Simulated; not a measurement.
# La2Fe2Ga2O2, a composed functional: a self-consistent calculation at fixed positions

Program: an electronic-structure code (development build), plane waves with its own PAW datasets. The cell is a known structure type with other elements put in, at an estimated volume. It was generated, and needn't be a real material.

## Input

Lengths are in Å, energies in eV and positions fractional. Keys for the starting density, mixing and convergence are left out.

```yaml
crystal:
  lattice:
    - [4.001284, 0.0, 0.0]
    - [0.0, 4.001284, 0.0]
    - [0.0, 0.0, 8.667154]
  atoms:
    - { symbol: La, position: [0.25, 0.25, 0.14154] }
    - { symbol: La, position: [0.75, 0.75, 0.85846] }
    - { symbol: Fe, position: [0.75, 0.25, 0.5] }
    - { symbol: Fe, position: [0.25, 0.75, 0.5] }
    - { symbol: Ga, position: [0.25, 0.25, 0.6512] }
    - { symbol: Ga, position: [0.75, 0.75, 0.3488] }
    - { symbol: O, position: [0.75, 0.25, 0.0] }
    - { symbol: O, position: [0.25, 0.75, 0.0] }
kpoints:
  mp_grid: { grid: [5, 5, 2], shift: [0.0, 0.0, 0.0] }
magnetization:
  spin_polarized: false
scf:
  occupations: { method: fermi_dirac }
  lower_state_search: "off"
hamiltonian:
  pseudopotentials: { kind: paw }
  xc: { exchange: r2scan, correlation: pbesol }
basis:
  ecutwfc: 500
```

## Result

- Free energy: -30265.4612 eV per cell, -3783.1826 eV per atom (its zero depends on the PAW datasets)
- Energy extrapolated to zero smearing: -30265.3061 eV per cell
- Valence electrons: 92
- k-points at the start of the run: 12
- Spin: not polarised

Electrons near each atom are the smooth valence density's integral over a sphere (radii in Å: La 1.40, Fe 1.40, Ga 1.40, O 0.95). The spheres may overlap, only waves up to 11 Å⁻¹ are summed, and the values aren't ionic charges.

| Atom | Electrons |
|---|---|
| La 1 | 8.31 |
| La 2 | 8.31 |
| Fe 3 | 15.68 |
| Fe 4 | 15.68 |
| Ga 5 | 12.37 |
| Ga 6 | 12.37 |
| O 7 | 5.80 |
| O 8 | 5.80 |

Long-wave Fourier components of the smooth valence density, as its integral over the cell times exp(-iG·r), in electrons:

| h k l | d, Å | Re | Im |
|---|---|---|---|
| 0 0 1 | 8.667 | -21.3 | 0.00 |
| 0 0 2 | 4.334 | 28.2 | 0.00 |
| 0 1 1 | 3.633 | 8.01 | 0.00 |
| 0 1 -1 | 3.633 | -8.01 | 0.00 |
| 1 0 1 | 3.633 | 8.01 | 0.00 |
| 1 0 -1 | 3.633 | -8.01 | 0.00 |
| 0 1 2 | 2.940 | -24.7 | 0.00 |
| 0 1 -2 | 2.940 | 24.7 | 0.00 |
| 1 0 2 | 2.940 | -24.7 | 0.00 |
| 1 0 -2 | 2.940 | 24.7 | 0.00 |
| 0 0 3 | 2.889 | -2.84 | 0.00 |
| 1 1 0 | 2.829 | 6.09 | 0.00 |
| 1 -1 0 | 2.829 | -6.09 | 0.00 |
| 1 1 1 | 2.690 | -7.07 | 0.00 |

This state isn't known to be the ground state.
